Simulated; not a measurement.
# O6Pb2Ti2, r2SCAN +U: a self-consistent calculation at fixed positions

Program: an electronic-structure code (development build), plane waves with its own PAW datasets. The cell matches entry 1521255 of the Crystallography Open Database, at 1.033 times its volume per atom.

## Input

Lengths are in Å, energies in eV and positions fractional. Keys for the starting density, mixing and convergence are left out.

```yaml
crystal:
  lattice:
    - [3.94658521, 3.94658521, 0.0]
    - [3.94658521, -3.94658521, 0.0]
    - [0.0, 0.0, 4.18000986]
  atoms:
    - { symbol: O, position: [0.25, 0.25, 0.613] }
    - { symbol: O, position: [0.75, 0.75, 0.613] }
    - { symbol: O, position: [0.25, 0.75, 0.613] }
    - { symbol: O, position: [0.75, 0.25, 0.613] }
    - { symbol: O, position: [0.0, 0.5, 0.1339] }
    - { symbol: O, position: [0.5, 0.0, 0.1339] }
    - { symbol: Pb, position: [0.0, 0.0, 0.0] }
    - { symbol: Pb, position: [0.5, 0.5, 0.0] }
    - { symbol: Ti, position: [0.0, 0.5, 0.5281] }
    - { symbol: Ti, position: [0.5, 0.0, 0.5281] }
kpoints:
  mp_grid: { grid: [3, 3, 4], shift: [0.5, 0.5, 0.0] }
magnetization:
  spin_polarized: true
scf:
  occupations: { method: fermi_dirac }
hamiltonian:
  pseudopotentials: { kind: paw }
  xc: r2scan
  hubbard:
    projectors: all-electron-ortho-atomic
    sites: [{ species: Ti, l: d, u_eff: 4.11 }]
basis:
  ecutwfc: 500
```

## Result

- Free energy: -32264.4288 eV per cell, -3226.4429 eV per atom (its zero depends on the PAW datasets)
- Energy extrapolated to zero smearing: -32264.4288 eV per cell
- Valence electrons: 88
- k-points at the start of the run: 9
- Spin: collinear, with every site's spin moment under 0.01 μB

Electrons near each atom are the smooth valence density's integral over a sphere (radii in Å: O 0.95, Pb 1.40, Ti 1.40). The spheres may overlap, only waves up to 11 Å⁻¹ are summed, and the values aren't ionic charges.

| Atom | Electrons |
|---|---|
| O 1 | 5.75 |
| O 2 | 5.75 |
| O 3 | 5.75 |
| O 4 | 5.75 |
| O 5 | 5.83 |
| O 6 | 5.83 |
| Pb 7 | 11.79 |
| Pb 8 | 11.79 |
| Ti 9 | 12.20 |
| Ti 10 | 12.20 |

Long-wave Fourier components of the smooth valence density, as its integral over the cell times exp(-iG·r), in electrons:

| h k l | d, Å | Re | Im |
|---|---|---|---|
| 0 0 1 | 4.180 | -6.90 | 8.85 |
| 1 -1 0 | 3.947 | -8.55 | 0.00 |
| 1 1 0 | 3.947 | -8.55 | 0.00 |
| 1 -1 1 | 2.870 | 21.9 | 4.15 |
| 1 -1 -1 | 2.870 | 21.9 | -4.15 |
| 1 1 1 | 2.870 | 21.9 | 4.15 |
| 1 1 -1 | 2.870 | 21.9 | -4.15 |
| 0 2 0 | 2.791 | 18.5 | 0.00 |
| 2 0 0 | 2.791 | 18.5 | 0.00 |
| 0 2 1 | 2.321 | 15.8 | -13.2 |
| 0 2 -1 | 2.321 | 15.8 | 13.2 |
| 2 0 1 | 2.321 | 15.8 | -13.2 |
| 2 0 -1 | 2.321 | 15.8 | 13.2 |
| 0 0 2 | 2.090 | 19.8 | -22.8 |

This state isn't known to be the ground state.
